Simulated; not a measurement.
# Ti2Pb2O6, PBE +U: a self-consistent calculation at fixed positions

Program: an electronic-structure code (development build), plane waves with its own PAW datasets. The cell matches entry 1525905 of the Crystallography Open Database, at 0.969 times its volume per atom.

## Input

Lengths are in Å, energies in eV and positions fractional. Keys for the starting density, mixing and convergence are left out.

```yaml
crystal:
  lattice:
    - [3.86030738, 3.86030738, 0.0]
    - [3.86030738, -3.86030738, 0.0]
    - [0.0, 0.0, 4.10843776]
  atoms:
    - { symbol: Ti, position: [0.0, 0.0, 0.0337] }
    - { symbol: Ti, position: [0.5, 0.5, 0.0337] }
    - { symbol: Pb, position: [0.0, 0.5, 0.5] }
    - { symbol: Pb, position: [0.5, 0.0, 0.5] }
    - { symbol: O, position: [0.0, 0.0, 0.6088] }
    - { symbol: O, position: [0.5, 0.5, 0.6088] }
    - { symbol: O, position: [0.25, 0.25, 0.1123] }
    - { symbol: O, position: [0.75, 0.75, 0.1123] }
    - { symbol: O, position: [0.25, 0.75, 0.1123] }
    - { symbol: O, position: [0.75, 0.25, 0.1123] }
kpoints:
  mp_grid: { grid: [4, 4, 5], shift: [0.5, 0.5, 0.0] }
magnetization:
  spin_polarized: false
scf:
  occupations: { method: fermi_dirac }
hamiltonian:
  pseudopotentials: { kind: paw }
  xc: pbe
  hubbard:
    projectors: all-electron-ortho-atomic
    sites: [{ species: Ti, l: d, u_eff: 4.85 }]
basis:
  ecutwfc: 420
```

## Result

- Free energy: -32216.3798 eV per cell, -3221.6380 eV per atom (its zero depends on the PAW datasets)
- Energy extrapolated to zero smearing: -32216.3798 eV per cell
- Valence electrons: 88
- k-points at the start of the run: 9
- Spin: not polarised

Electrons near each atom are the smooth valence density's integral over a sphere (radii in Å: Ti 1.40, Pb 1.40, O 0.95). The spheres may overlap, only waves up to 11 Å⁻¹ are summed, and the values aren't ionic charges.

| Atom | Electrons |
|---|---|
| Ti 1 | 12.13 |
| Ti 2 | 12.13 |
| Pb 3 | 11.88 |
| Pb 4 | 11.88 |
| O 5 | 5.75 |
| O 6 | 5.75 |
| O 7 | 5.76 |
| O 8 | 5.76 |
| O 9 | 5.76 |
| O 10 | 5.76 |

Eigenvalues of the Hubbard occupation matrices (for one spin):

- Ti 1 3d: 0.14 0.18 0.18 0.28 0.30
- Ti 2 3d: 0.14 0.18 0.18 0.28 0.30

Long-wave Fourier components of the smooth valence density, as its integral over the cell times exp(-iG·r), in electrons:

| h k l | d, Å | Re | Im |
|---|---|---|---|
| 0 0 1 | 4.108 | 5.59 | -10.5 |
| 1 1 0 | 3.860 | 8.53 | 0.00 |
| 1 -1 0 | 3.860 | 8.53 | 0.00 |
| 1 1 1 | 2.813 | 20.5 | 2.61 |
| 1 1 -1 | 2.813 | 20.5 | -2.61 |
| 1 -1 1 | 2.813 | 20.5 | 2.61 |
| 1 -1 -1 | 2.813 | 20.5 | -2.61 |
| 0 2 0 | 2.730 | 18.1 | 0.00 |
| 2 0 0 | 2.730 | 18.1 | 0.00 |
| 0 2 1 | 2.274 | -16.2 | 11.6 |
| 0 2 -1 | 2.274 | -16.2 | -11.6 |
| 2 0 1 | 2.274 | -16.2 | 11.6 |
| 2 0 -1 | 2.274 | -16.2 | -11.6 |
| 0 0 2 | 2.054 | 21.2 | -22.9 |

This state isn't known to be the ground state.
